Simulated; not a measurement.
# Pd6CsTe, a composed functional: a self-consistent calculation at fixed positions

Program: an electronic-structure code (development build), plane waves with its own PAW datasets. The cell is a crystal's, with a point defect. It was generated, and needn't be a real material.

## Input

Lengths are in Å, energies in eV and positions fractional. Keys for the starting density, mixing and convergence are left out.

```yaml
crystal:
  lattice:
    - [0.001538, 4.747741, 4.739749]
    - [4.731905, 0.00489, 4.736396]
    - [4.739889, 4.752373, -0.003095]
  atoms:
    - { symbol: Pd, position: [0.740176, 0.266205, 0.250158] }
    - { symbol: Pd, position: [0.2677, 0.746785, 0.245353] }
    - { symbol: Pd, position: [0.255347, 0.753225, 0.74825] }
    - { symbol: Pd, position: [0.753003, 0.237619, 0.755128] }
    - { symbol: Pd, position: [0.246916, 0.258602, 0.740629] }
    - { symbol: Pd, position: [0.742674, 0.759043, 0.240254] }
    - { symbol: Cs, position: [0.233679, 0.246403, 0.266805] }
    - { symbol: Te, position: [0.998194, 0.994454, 0.999732] }
kpoints:
  mp_grid: { grid: [4, 4, 4], shift: [0.0, 0.0, 0.0] }
magnetization:
  spin_polarized: false
scf:
  occupations: { method: tetrahedron }
  lower_state_search: "off"
hamiltonian:
  pseudopotentials: { kind: paw }
  xc:
    exchange: { pbe: { weight: 1.0, kappa: 0.697, mu: 0.1932 } }
    correlation: { pbe: { weight: 1.0, beta: 0.0366 } }
basis:
  ecutwfc: 420
```

## Result

- Free energy: -54413.1967 eV per cell, -6801.6496 eV per atom (its zero depends on the PAW datasets)
- Valence electrons: 133
- k-points at the start of the run: 36
- Spin: not polarised

Electrons near each atom are the smooth valence density's integral over a sphere (radii in Å: Pd 1.40, Cs 1.40, Te 1.40). The spheres may overlap, only waves up to 11 Å⁻¹ are summed, and the values aren't ionic charges.

| Atom | Electrons |
|---|---|
| Pd 1 | 17.10 |
| Pd 2 | 17.12 |
| Pd 3 | 17.20 |
| Pd 4 | 17.21 |
| Pd 5 | 17.12 |
| Pd 6 | 17.21 |
| Cs 7 | 6.72 |
| Te 8 | 14.92 |

Long-wave Fourier components of the smooth valence density, as its integral over the cell times exp(-iG·r), in electrons:

| h k l | d, Å | Re | Im |
|---|---|---|---|
| 0 0 1 | 5.480 | 13.4 | -6.09 |
| 1 1 1 | 5.476 | 11.3 | 6.76 |
| 1 0 0 | 5.473 | 10.5 | -5.91 |
| 0 1 0 | 5.468 | 13.0 | -5.56 |
| 1 0 1 | 4.748 | 36.7 | 5.54 |
| 1 1 0 | 4.740 | 36.7 | -1.31 |
| 0 1 1 | 4.735 | 36.8 | 4.17 |
| 1 1 2 | 3.356 | -11.5 | 4.12 |
| 2 1 1 | 3.354 | -11.2 | 0.70 |
| 0 1 -1 | 3.354 | -11.2 | 0.76 |
| 1 0 -1 | 3.352 | -11.5 | -0.30 |
| 1 -1 0 | 3.349 | -11.2 | 3.25 |
| 1 2 1 | 3.348 | -11.3 | 4.86 |
| 1 0 2 | 2.864 | 9.96 | 2.85 |

This state isn't known to be the ground state.
